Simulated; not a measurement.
# Ca4Zr2, PBE0: a self-consistent calculation at fixed positions

Program: an electronic-structure code (development build), plane waves with its own PAW datasets. The cell is a known structure type with other elements put in, then strained and with its atoms displaced. It was generated, and needn't be a real material.

## Input

Lengths are in Å, energies in eV and positions fractional. Keys for the starting density, mixing and convergence are left out.

```yaml
crystal:
  lattice:
    - [-0.124773, 4.884364, 4.835247]
    - [5.164233, -0.244935, 4.955409]
    - [4.948008, 4.788301, -0.02871]
  atoms:
    - { symbol: Ca, position: [0.622221, 0.629666, 0.620033] }
    - { symbol: Ca, position: [0.131022, 0.631099, 0.632175] }
    - { symbol: Ca, position: [0.627185, 0.629243, 0.115211] }
    - { symbol: Ca, position: [0.627401, 0.112081, 0.623427] }
    - { symbol: Zr, position: [0.996441, 0.002872, 0.001038] }
    - { symbol: Zr, position: [0.253339, 0.253113, 0.240033] }
kpoints:
  mp_grid: { grid: [2, 2, 2], shift: [0, 0, 0] }
magnetization:
  spin_polarized: false
scf:
  occupations: { method: gaussian, width: 0.0441 }
hamiltonian:
  pseudopotentials: { kind: paw }
  xc: pbe0
basis:
  ecutwfc: 420
```

## Result

The hybrid ran on the mesh above. Its free energy and density were then corrected to a 3×3×3 mesh, by adding the change that a PBE run showed between the two meshes.

- Free energy: -15636.4535 eV per cell, -2606.0756 eV per atom (its zero depends on the PAW datasets)
- Valence electrons: 64
- k-points at the start of the run: 8
- Spin: not polarised

Electrons near each atom are the smooth valence density's integral over a sphere (radii in Å: Ca 1.40, Zr 1.40). The spheres may overlap, only waves up to 11 Å⁻¹ are summed, and the values aren't ionic charges.

| Atom | Electrons |
|---|---|
| Ca 1 | 8.34 |
| Ca 2 | 8.33 |
| Ca 3 | 8.34 |
| Ca 4 | 8.32 |
| Zr 5 | 9.49 |
| Zr 6 | 9.48 |

Long-wave Fourier components of the smooth valence density, as its integral over the cell times exp(-iG·r), in electrons:

| h k l | d, Å | Re | Im |
|---|---|---|---|
| 0 1 0 | 5.987 | -1.05 | 2.76 |
| 1 0 0 | 5.795 | -2.25 | 1.96 |
| 0 0 1 | 5.659 | -0.91 | 2.25 |
| 1 1 1 | 5.611 | -2.28 | -1.60 |
| 0 1 1 | 5.109 | -1.63 | -0.60 |
| 1 0 1 | 4.949 | 0.61 | -0.24 |
| 1 1 0 | 4.907 | -0.30 | 0.40 |
| 1 -1 0 | 3.680 | 14.0 | 1.25 |
| 1 2 1 | 3.569 | 13.6 | -2.05 |
| 0 1 -1 | 3.537 | 13.4 | -0.86 |
| 1 0 -1 | 3.510 | 13.3 | -0.19 |
| 1 1 2 | 3.441 | 12.9 | -0.79 |
| 2 1 1 | 3.435 | 13.2 | 1.29 |
| 0 2 1 | 3.143 | 13.6 | 13.6 |

This state isn't known to be the ground state.
